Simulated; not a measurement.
# Y3Ag3Mg3, r2SCAN: a self-consistent calculation at fixed positions

Program: an electronic-structure code (development build), plane waves with its own PAW datasets. The cell is strained, with displaced atoms. It was generated, and needn't be a real material.

## Input

Lengths are in Å, energies in eV and positions fractional. Keys for the starting density, mixing and convergence are left out.

```yaml
crystal:
  lattice:
    - [3.886597, 6.768324, -0.039478]
    - [-3.836531, 6.739418, 0.022414]
    - [-0.03343, -0.005321, 4.264753]
  atoms:
    - { symbol: "Y", position: [0.568623, 0.412627, 0.488428] }
    - { symbol: "Y", position: [0.378127, 0.02548, 0.520014] }
    - { symbol: "Y", position: [0.004595, 0.589642, 0.494176] }
    - { symbol: Ag, position: [0.33206, 0.332128, 0.958502] }
    - { symbol: Ag, position: [0.671899, 0.64333, 0.966042] }
    - { symbol: Ag, position: [0.993551, 0.010682, 0.537334] }
    - { symbol: Mg, position: [0.249829, 0.743637, 0.006614] }
    - { symbol: Mg, position: [0.730336, 0.999491, 0.001489] }
    - { symbol: Mg, position: [0.009692, 0.239246, 0.014934] }
kpoints:
  mp_grid: { grid: [3, 3, 4], shift: [0.5, 0.5, 0.0] }
magnetization:
  spin_polarized: false
scf:
  occupations: { method: fermi_dirac, width: 0.0143 }
  lower_state_search: "off"
hamiltonian:
  pseudopotentials: { kind: paw }
  xc: r2scan
basis:
  ecutwfc: 500
```

## Result

- Free energy: -40172.3975 eV per cell, -4463.5997 eV per atom (its zero depends on the PAW datasets)
- Energy extrapolated to zero smearing: -40172.3960 eV per cell
- Valence electrons: 120
- k-points at the start of the run: 19
- Spin: not polarised

Electrons near each atom are the smooth valence density's integral over a sphere (radii in Å: Y 1.40, Ag 1.40, Mg 1.40). The spheres may overlap, only waves up to 11 Å⁻¹ are summed, and the values aren't ionic charges.

| Atom | Electrons |
|---|---|
| Y 1 | 8.71 |
| Y 2 | 8.73 |
| Y 3 | 8.69 |
| Ag 4 | 18.21 |
| Ag 5 | 18.10 |
| Ag 6 | 18.14 |
| Mg 7 | 8.93 |
| Mg 8 | 8.89 |
| Mg 9 | 8.95 |

Long-wave Fourier components of the smooth valence density, as its integral over the cell times exp(-iG·r), in electrons:

| h k l | d, Å | Re | Im |
|---|---|---|---|
| 1 1 0 | 6.754 | 3.53 | -0.21 |
| 1 0 0 | 6.726 | 2.84 | -2.53 |
| 0 1 0 | 6.683 | 0.84 | -3.99 |
| 0 0 1 | 4.264 | 17.9 | 9.79 |
| 2 1 0 | 3.902 | 26.1 | -3.55 |
| 1 2 0 | 3.877 | 25.6 | 4.84 |
| 1 -1 0 | 3.861 | 30.1 | 0.75 |
| 1 0 -1 | 3.626 | -17.4 | 2.15 |
| 0 1 1 | 3.615 | -16.2 | 1.71 |
| 1 1 -1 | 3.610 | -15.3 | 0.00 |
| 1 1 1 | 3.602 | -15.9 | -2.00 |
| 1 0 1 | 3.577 | -15.7 | 0.10 |
| 0 1 -1 | 3.575 | -17.5 | -0.01 |
| 2 2 0 | 3.377 | 0.51 | -2.72 |

This state isn't known to be the ground state.
